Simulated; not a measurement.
# As6Mg6Na6, LDA: a self-consistent calculation at fixed positions

Program: an electronic-structure code (development build), plane waves with its own PAW datasets. The cell is a slab in vacuum. It was generated, and needn't be a real material.

## Input

Lengths are in Å, energies in eV and positions fractional. Keys for the starting density, mixing and convergence are left out.

```yaml
crystal:
  lattice:
    - [4.490924, 0.0, 0.0]
    - [-0.000433, -4.380191, 0.0]
    - [0.0, 0.0, 37.87680329]
  atoms:
    - { symbol: As, position: [0.251574, 0.17982, 0.35162801] }
    - { symbol: As, position: [0.280058, 0.077105, 0.53936387] }
    - { symbol: As, position: [0.32073, 0.977122, 0.72930749] }
    - { symbol: As, position: [0.746583, 0.727212, 0.27213345] }
    - { symbol: As, position: [0.799376, 0.606102, 0.46147045] }
    - { symbol: As, position: [0.778957, 0.555671, 0.64739457] }
    - { symbol: Mg, position: [0.246263, 0.686218, 0.30847639] }
    - { symbol: Mg, position: [0.270837, 0.619019, 0.50345114] }
    - { symbol: Mg, position: [0.285113, 0.526969, 0.68565276] }
    - { symbol: Mg, position: [0.742929, 0.230525, 0.31130426] }
    - { symbol: Mg, position: [0.776784, 0.084263, 0.49987895] }
    - { symbol: Mg, position: [0.808383, 0.011207, 0.69171622] }
    - { symbol: Na, position: [0.245675, 0.232726, 0.24210417] }
    - { symbol: Na, position: [0.285343, 0.116118, 0.43318632] }
    - { symbol: Na, position: [0.294114, 0.050755, 0.61747329] }
    - { symbol: Na, position: [0.788042, 0.65925, 0.37802389] }
    - { symbol: Na, position: [0.79955, 0.589504, 0.57073868] }
    - { symbol: Na, position: [0.767263, 0.469557, 0.75789583] }
kpoints:
  mp_grid: { grid: [4, 4, 1], shift: [0.5, 0.0, 0.0] }
magnetization:
  spin_polarized: false
scf:
  occupations: { method: fermi_dirac }
hamiltonian:
  pseudopotentials: { kind: paw }
  xc: lda
basis:
  ecutwfc: 420
```

## Result

- Free energy: -48861.2771 eV per cell, -2714.5154 eV per atom (its zero depends on the PAW datasets)
- Energy extrapolated to zero smearing: -48861.2761 eV per cell
- Valence electrons: 204
- k-points at the start of the run: 8
- Spin: not polarised

Electrons near each atom are the smooth valence density's integral over a sphere (radii in Å: As 1.40, Mg 1.40, Na 1.40). The spheres may overlap, only waves up to 11 Å⁻¹ are summed, and the values aren't ionic charges.

| Atom | Electrons |
|---|---|
| As 1 | 14.09 |
| As 2 | 14.18 |
| As 3 | 14.10 |
| As 4 | 14.14 |
| As 5 | 14.13 |
| As 6 | 14.11 |
| Mg 7 | 9.06 |
| Mg 8 | 9.11 |
| Mg 9 | 9.04 |
| Mg 10 | 9.06 |
| Mg 11 | 9.08 |
| Mg 12 | 9.04 |
| Na 13 | 8.17 |
| Na 14 | 8.21 |
| Na 15 | 8.23 |
| Na 16 | 8.23 |
| Na 17 | 8.23 |
| Na 18 | 8.18 |

Long-wave Fourier components of the smooth valence density, as its integral over the cell times exp(-iG·r), in electrons:

| h k l | d, Å | Re | Im |
|---|---|---|---|
| 0 0 1 | 37.877 | -114 | 0.20 |
| 0 0 2 | 18.938 | -24.7 | -0.83 |
| 0 0 3 | 12.626 | 37.0 | 2.00 |
| 0 0 4 | 9.469 | 34.6 | -2.55 |
| 0 0 5 | 7.575 | -51.7 | 1.15 |
| 0 0 6 | 6.313 | 13.1 | 1.20 |
| 0 0 7 | 5.411 | -0.06 | -1.86 |
| 0 0 8 | 4.735 | 10.9 | 0.58 |
| 1 0 0 | 4.491 | 0.64 | 0.09 |
| 1 0 1 | 4.460 | -3.93 | -3.01 |
| 1 0 -1 | 4.460 | -1.82 | 4.58 |
| 0 1 0 | 4.380 | 0.15 | 4.81 |
| 1 0 2 | 4.370 | 4.77 | 0.08 |
| 1 0 -2 | 4.370 | 4.93 | -3.95 |

This state isn't known to be the ground state.
